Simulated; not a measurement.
# SZn, a composed functional: a self-consistent calculation at fixed positions

Program: an electronic-structure code (development build), plane waves with its own PAW datasets. The cell is a known structure type with other elements put in, at an estimated volume. It was generated, and needn't be a real material.

## Input

Lengths are in Å, energies in eV and positions fractional. Keys for the starting density, mixing and convergence are left out.

```yaml
crystal:
  lattice:
    - [3.220241, 0.0, 0.0]
    - [0.0, 3.220241, 0.0]
    - [0.0, 0.0, 3.220241]
  atoms:
    - { symbol: S, position: [0.0, 0.0, 0.0] }
    - { symbol: Zn, position: [0.5, 0.5, 0.5] }
kpoints:
  mp_grid: { grid: [6, 6, 6], shift: [0.5, 0.5, 0.5] }
magnetization:
  spin_polarized: false
scf:
  occupations: { method: fermi_dirac }
  lower_state_search: "off"
hamiltonian:
  pseudopotentials: { kind: paw }
  xc: { exchange: { pbe: 0.28, rpw86: 0.72 }, correlation: vwn5 }
basis:
  ecutwfc: 420
```

## Result

- Free energy: -4302.5060 eV per cell, -2151.2530 eV per atom (its zero depends on the PAW datasets)
- Energy extrapolated to zero smearing: -4302.4766 eV per cell
- Valence electrons: 18
- k-points at the start of the run: 10
- Spin: not polarised

Electrons near each atom are the smooth valence density's integral over a sphere (radii in Å: S 1.32, Zn 1.40). The spheres may overlap, only waves up to 11 Å⁻¹ are summed, and the values aren't ionic charges.

| Atom | Electrons |
|---|---|
| S 1 | 5.28 |
| Zn 2 | 10.92 |

Long-wave Fourier components of the smooth valence density, as its integral over the cell times exp(-iG·r), in electrons:

| h k l | d, Å | Re | Im |
|---|---|---|---|
| 0 0 1 | 3.220 | -5.70 | 0.00 |
| 0 1 0 | 3.220 | -5.70 | 0.00 |
| 1 0 0 | 3.220 | -5.70 | 0.00 |
| 0 1 1 | 2.277 | 8.48 | 0.00 |
| 0 1 -1 | 2.277 | 8.48 | 0.00 |
| 1 0 1 | 2.277 | 8.48 | 0.00 |
| 1 0 -1 | 2.277 | 8.48 | 0.00 |
| 1 1 0 | 2.277 | 8.48 | 0.00 |
| 1 -1 0 | 2.277 | 8.48 | 0.00 |
| 1 1 1 | 1.859 | -5.52 | 0.00 |
| 1 1 -1 | 1.859 | -5.52 | 0.00 |
| 1 -1 1 | 1.859 | -5.52 | 0.00 |
| 1 -1 -1 | 1.859 | -5.52 | 0.00 |
| 0 0 2 | 1.610 | 5.38 | 0.00 |

This state isn't known to be the ground state.
